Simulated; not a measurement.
# TlSr2S2O8, LDA: a self-consistent calculation at fixed positions

Program: an electronic-structure code (development build), plane waves with its own PAW datasets. The cell is a known structure type with other elements put in, at an estimated volume. It was generated, and needn't be a real material.

## Input

Lengths are in Å, energies in eV and positions fractional. Keys for the starting density, mixing and convergence are left out.

```yaml
crystal:
  lattice:
    - [1.960707, -5.045857, 0.0]
    - [0.0, 2.903868, -4.568657]
    - [5.512382, 5.045857, 0.0]
  atoms:
    - { symbol: Tl, position: [0.0, 0.0, 0.0] }
    - { symbol: Sr, position: [0.204, 0.796, 0.612] }
    - { symbol: Sr, position: [0.796, 0.204, 0.388] }
    - { symbol: S, position: [0.404, 0.596, 0.212] }
    - { symbol: S, position: [0.596, 0.404, 0.788] }
    - { symbol: O, position: [0.335, 0.665, 0.005] }
    - { symbol: O, position: [0.665, 0.335, 0.995] }
    - { symbol: O, position: [0.283, 0.252, 0.314] }
    - { symbol: O, position: [0.748, 0.717, 0.314] }
    - { symbol: O, position: [0.283, 0.717, 0.314] }
    - { symbol: O, position: [0.717, 0.748, 0.686] }
    - { symbol: O, position: [0.717, 0.283, 0.686] }
    - { symbol: O, position: [0.252, 0.283, 0.686] }
kpoints:
  mp_grid: { grid: [4, 4, 3], shift: [0.5, 0.5, 0.0] }
magnetization:
  spin_polarized: false
scf:
  occupations: { method: fermi_dirac }
  lower_state_search: "off"
hamiltonian:
  pseudopotentials: { kind: paw }
  xc: lda
basis:
  ecutwfc: 420
```

## Result

- Free energy: -24218.2766 eV per cell, -1862.9444 eV per atom (its zero depends on the PAW datasets)
- Energy extrapolated to zero smearing: -24218.2066 eV per cell
- Valence electrons: 93
- k-points at the start of the run: 16
- Spin: not polarised

Electrons near each atom are the smooth valence density's integral over a sphere (radii in Å: Tl 1.40, Sr 1.40, S 1.32, O 0.95). The spheres may overlap, only waves up to 11 Å⁻¹ are summed, and the values aren't ionic charges.

| Atom | Electrons |
|---|---|
| Tl 1 | 11.25 |
| Sr 2 | 8.05 |
| Sr 3 | 8.05 |
| S 4 | 8.93 |
| S 5 | 8.93 |
| O 6 | 5.97 |
| O 7 | 5.97 |
| O 8 | 5.76 |
| O 9 | 5.76 |
| O 10 | 5.76 |
| O 11 | 5.76 |
| O 12 | 5.76 |
| O 13 | 5.76 |

Long-wave Fourier components of the smooth valence density, as its integral over the cell times exp(-iG·r), in electrons:

| h k l | d, Å | Re | Im |
|---|---|---|---|
| 0 0 1 | 6.788 | -1.03 | 0.00 |
| 0 1 0 | 4.569 | -2.67 | 0.00 |
| 1 0 0 | 4.569 | -2.67 | 0.00 |
| 1 -1 -1 | 4.569 | -2.67 | 0.00 |
| 0 1 1 | 4.258 | 7.07 | 0.00 |
| 1 0 -1 | 4.258 | 7.07 | 0.00 |
| 1 -1 0 | 4.258 | 7.07 | 0.00 |
| 0 1 -1 | 3.449 | -3.85 | 0.00 |
| 1 0 1 | 3.449 | -3.85 | 0.00 |
| 1 -1 -2 | 3.449 | -3.85 | 0.00 |
| 0 0 2 | 3.394 | -5.66 | 0.00 |
| 0 1 2 | 3.075 | 13.5 | 0.00 |
| 1 -1 1 | 3.075 | 13.5 | 0.00 |
| 1 0 -2 | 3.075 | 13.5 | 0.00 |

This state isn't known to be the ground state.
